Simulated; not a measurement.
# Zn4Si2O8, r2SCAN: a self-consistent calculation at fixed positions

Program: an electronic-structure code (development build), plane waves with its own PAW datasets. The cell is a slab in vacuum. It was generated, and needn't be a real material.

## Input

Lengths are in Å, energies in eV and positions fractional. Keys for the starting density, mixing and convergence are left out.

```yaml
crystal:
  lattice:
    - [9.345263, 0.0, 0.0]
    - [-0.563636, 5.843332, 0.0]
    - [0.0, 0.0, 19.05449233]
  atoms:
    - { symbol: Zn, position: [0.664801, 0.218832, 0.44780002] }
    - { symbol: Zn, position: [0.999866, 0.051786, 0.44743309] }
    - { symbol: Zn, position: [0.81258, 0.654247, 0.55012815] }
    - { symbol: Zn, position: [0.245153, 0.522061, 0.47133826] }
    - { symbol: Si, position: [0.439097, 0.195832, 0.55391097] }
    - { symbol: Si, position: [0.566207, 0.689852, 0.44806153] }
    - { symbol: O, position: [0.596006, 0.140573, 0.54226044] }
    - { symbol: O, position: [0.883953, 0.296882, 0.44608903] }
    - { symbol: O, position: [0.910382, 0.732948, 0.45471425] }
    - { symbol: O, position: [0.364185, 0.247592, 0.48287526] }
    - { symbol: O, position: [0.079263, 0.102929, 0.55117826] }
    - { symbol: O, position: [0.125269, 0.543929, 0.55366973] }
    - { symbol: O, position: [0.393271, 0.741286, 0.44610795] }
    - { symbol: O, position: [0.616259, 0.683109, 0.52046833] }
kpoints:
  mp_grid: { grid: [2, 3, 1], shift: [0.5, 0.0, 0.0] }
magnetization:
  spin_polarized: false
scf:
  occupations: { method: fermi_dirac }
  lower_state_search: "off"
hamiltonian:
  pseudopotentials: { kind: paw }
  xc: r2scan
efield:
  axis: 3
  dipole_correction: true
basis:
  ecutwfc: 500
```

## Result

- Free energy: -19111.9349 eV per cell, -1365.1382 eV per atom (its zero depends on the PAW datasets)
- Energy extrapolated to zero smearing: -19111.7643 eV per cell
- Valence electrons: 104
- k-points at the start of the run: 3
- Spin: not polarised

Electrons near each atom are the smooth valence density's integral over a sphere (radii in Å: Zn 1.40, Si 1.40, O 0.95). The spheres may overlap, only waves up to 11 Å⁻¹ are summed, and the values aren't ionic charges.

| Atom | Electrons |
|---|---|
| Zn 1 | 11.09 |
| Zn 2 | 11.38 |
| Zn 3 | 10.92 |
| Zn 4 | 11.52 |
| Si 5 | 5.50 |
| Si 6 | 5.63 |
| O 7 | 5.82 |
| O 8 | 5.49 |
| O 9 | 5.44 |
| O 10 | 5.79 |
| O 11 | 5.25 |
| O 12 | 5.31 |
| O 13 | 5.75 |
| O 14 | 5.92 |

Long-wave Fourier components of the smooth valence density, as its integral over the cell times exp(-iG·r), in electrons:

| h k l | d, Å | Re | Im |
|---|---|---|---|
| 0 0 1 | 19.055 | -98.5 | -6.12 |
| 0 0 2 | 9.527 | 83.2 | 11.3 |
| 1 0 0 | 9.302 | 5.15 | 8.11 |
| 1 0 1 | 8.359 | -4.24 | -7.59 |
| 1 0 -1 | 8.359 | -4.91 | -7.08 |
| 1 0 2 | 6.656 | 2.74 | 5.73 |
| 1 0 -2 | 6.656 | 3.04 | 4.58 |
| 0 0 3 | 6.351 | -61.3 | -14.9 |
| 0 1 0 | 5.843 | -6.55 | -4.46 |
| 0 1 1 | 5.587 | 3.61 | 2.11 |
| 0 1 -1 | 5.587 | 9.51 | 6.17 |
| 1 0 3 | 5.245 | -1.07 | -2.94 |
| 1 0 -3 | 5.245 | 0.61 | -1.00 |
| 1 -1 0 | 5.177 | 4.51 | 3.83 |

This state isn't known to be the ground state.
